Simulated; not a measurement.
# PtF6Zn, r2SCAN: a self-consistent calculation at fixed positions

Program: an electronic-structure code (development build), plane waves with its own PAW datasets. The cell is strained, with displaced atoms. It was generated, and needn't be a real material.

## Input

Lengths are in Å, energies in eV and positions fractional. Keys for the starting density, mixing and convergence are left out.

```yaml
crystal:
  lattice:
    - [2.387668, 4.199326, -0.014118]
    - [-2.466728, 4.244972, -0.067681]
    - [0.075901, -2.858452, 4.553531]
  atoms:
    - { symbol: Pt, position: [0.98402, 0.994755, 0.999182] }
    - { symbol: F, position: [0.22318, 0.650859, 0.744361] }
    - { symbol: F, position: [0.875834, 0.22581, 0.748103] }
    - { symbol: F, position: [0.652134, 0.851418, 0.744825] }
    - { symbol: F, position: [0.774179, 0.368356, 0.271132] }
    - { symbol: F, position: [0.120012, 0.756398, 0.239911] }
    - { symbol: F, position: [0.380426, 0.12793, 0.275095] }
    - { symbol: Zn, position: [0.50054, 0.499442, 0.480262] }
kpoints:
  mp_grid: { grid: [5, 5, 4], shift: [0.0, 0.5, 0.0] }
magnetization:
  spin_polarized: false
scf:
  occupations: { method: fermi_dirac, width: 0.1161 }
  lower_state_search: "off"
hamiltonian:
  pseudopotentials: { kind: paw }
  xc: r2scan
basis:
  ecutwfc: 500
```

## Result

- Free energy: -20717.5948 eV per cell, -2589.6993 eV per atom (its zero depends on the PAW datasets)
- Energy extrapolated to zero smearing: -20717.5948 eV per cell
- Valence electrons: 72
- k-points at the start of the run: 51
- Spin: not polarised

Electrons near each atom are the smooth valence density's integral over a sphere (radii in Å: Pt 1.40, F 0.96, Zn 1.40). The spheres may overlap, only waves up to 11 Å⁻¹ are summed, and the values aren't ionic charges.

| Atom | Electrons |
|---|---|
| Pt 1 | 18.42 |
| F 2 | 6.85 |
| F 3 | 6.80 |
| F 4 | 6.91 |
| F 5 | 6.87 |
| F 6 | 6.85 |
| F 7 | 6.78 |
| Zn 8 | 12.48 |

Long-wave Fourier components of the smooth valence density, as the integral over the cell of the density times exp(-iG·r), in electrons:

| h k l | d, Å | Re | Im |
|---|---|---|---|
| 0 0 1 | 4.525 | 2.08 | -1.02 |
| 1 1 -1 | 4.053 | 5.20 | 2.52 |
| 0 1 0 | 4.016 | 4.85 | 1.39 |
| 1 0 0 | 4.000 | 6.19 | 2.26 |
| 0 1 -1 | 3.644 | 27.4 | -0.01 |
| 1 1 0 | 3.554 | 25.9 | 2.24 |
| 1 0 -1 | 3.541 | 27.0 | -1.28 |
| 1 1 -2 | 2.670 | 11.0 | -0.20 |
| 1 0 1 | 2.645 | 13.2 | 2.35 |
| 0 1 1 | 2.614 | 11.5 | 3.07 |
| 1 2 -1 | 2.454 | 2.40 | -0.93 |
| 1 -1 0 | 2.426 | 3.17 | -0.04 |
| 2 1 -1 | 2.415 | 3.03 | 1.57 |
| 0 1 -2 | 2.317 | -2.81 | 0.79 |

This state isn't known to be the ground state.
